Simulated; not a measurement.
# Pt3Bi3Gd3, PBE: a self-consistent calculation at fixed positions

Program: an electronic-structure code (development build), plane waves with its own PAW datasets. The cell is a known structure type with other elements put in, then strained and with its atoms displaced. It was generated, and needn't be a real material.

## Input

Lengths are in Å, energies in eV and positions fractional. Keys for the starting density, mixing and convergence are left out.

```yaml
crystal:
  lattice:
    - [3.90475, 6.420009, -0.070255]
    - [-4.022663, 6.488086, -0.055431]
    - [-0.007667, -0.037533, 4.061847]
  atoms:
    - { symbol: Pt, position: [0.983595, 0.010914, 0.52484], spin: 0.0 }
    - { symbol: Bi, position: [0.263028, 0.80246, 0.016228], spin: 0.0 }
    - { symbol: Bi, position: [0.776184, 0.039415, 0.036501], spin: 0.0 }
    - { symbol: Bi, position: [0.044366, 0.241519, 0.888951], spin: 0.0 }
    - { symbol: Gd, position: [0.624393, 0.390696, 0.575111], spin: 7.0 }
    - { symbol: Gd, position: [0.392957, 0.004469, 0.657264], spin: -7.0 }
    - { symbol: Gd, position: [0.983294, 0.584573, 0.50656], spin: 7.0 }
    - { symbol: Pt, position: [0.30759, 0.357996, 0.07098], spin: 0.0 }
    - { symbol: Pt, position: [0.67679, 0.651066, 0.023146], spin: 0.0 }
kpoints:
  mp_grid: { grid: [3, 3, 5], shift: [0.5, 0.5, 0.5] }
magnetization:
  spin_polarized: true
scf:
  occupations: { method: cold, width: 0.1503 }
hamiltonian:
  pseudopotentials: { kind: paw }
  xc: pbe
basis:
  ecutwfc: 420
```

## Result

- Free energy: -102756.8331 eV per cell, -11417.4259 eV per atom (its zero depends on the PAW datasets)
- Energy extrapolated to zero smearing: -102756.8301 eV per cell
- Valence electrons: 153
- k-points at the start of the run: 23
- Spin: collinear
- Total spin moment of the cell: about 7.1 μB

Electrons near each atom are the smooth valence density's integral over a sphere (radii in Å: Pt 1.40, Bi 1.40, Gd 1.40). The spheres may overlap, only waves up to 11 Å⁻¹ are summed, and the values aren't ionic charges. The spin moments are the program's own, from other spheres that don't overlap.

| Atom | Electrons | Spin moment, μB |
|---|---|---|
| Pt 1 | 17.52 | -0.01 |
| Bi 2 | 13.12 | 0.01 |
| Bi 3 | 13.21 | -0.01 |
| Bi 4 | 13.38 | 0.00 |
| Gd 5 | 15.80 | 6.88 |
| Gd 6 | 16.05 | -6.81 |
| Gd 7 | 15.78 | 6.91 |
| Pt 8 | 17.01 | 0.00 |
| Pt 9 | 17.04 | -0.01 |

Long-wave Fourier components of the smooth valence density, as the integral over the cell of the density times exp(-iG·r), in electrons:

| h k l | d, Å | Re | Im |
|---|---|---|---|
| 0 1 0 | 6.808 | 3.95 | -6.90 |
| 1 0 0 | 6.701 | 8.80 | 0.23 |
| 1 1 0 | 6.452 | 3.16 | -10.1 |
| 0 0 1 | 4.061 | 9.05 | 14.8 |
| 1 -1 0 | 3.963 | 13.1 | -7.00 |
| 1 2 0 | 3.809 | 28.7 | -8.27 |
| 2 1 0 | 3.753 | 4.69 | 17.2 |
| 0 1 -1 | 3.498 | -9.70 | -7.16 |
| 1 0 -1 | 3.494 | -14.8 | -6.48 |
| 0 1 1 | 3.478 | 4.48 | 12.0 |
| 1 1 -1 | 3.467 | -24.2 | -3.29 |
| 1 0 1 | 3.453 | -11.7 | -8.42 |
| 1 1 1 | 3.408 | 8.51 | -4.34 |
| 0 2 0 | 3.404 | 16.7 | -0.37 |

This state isn't known to be the ground state.
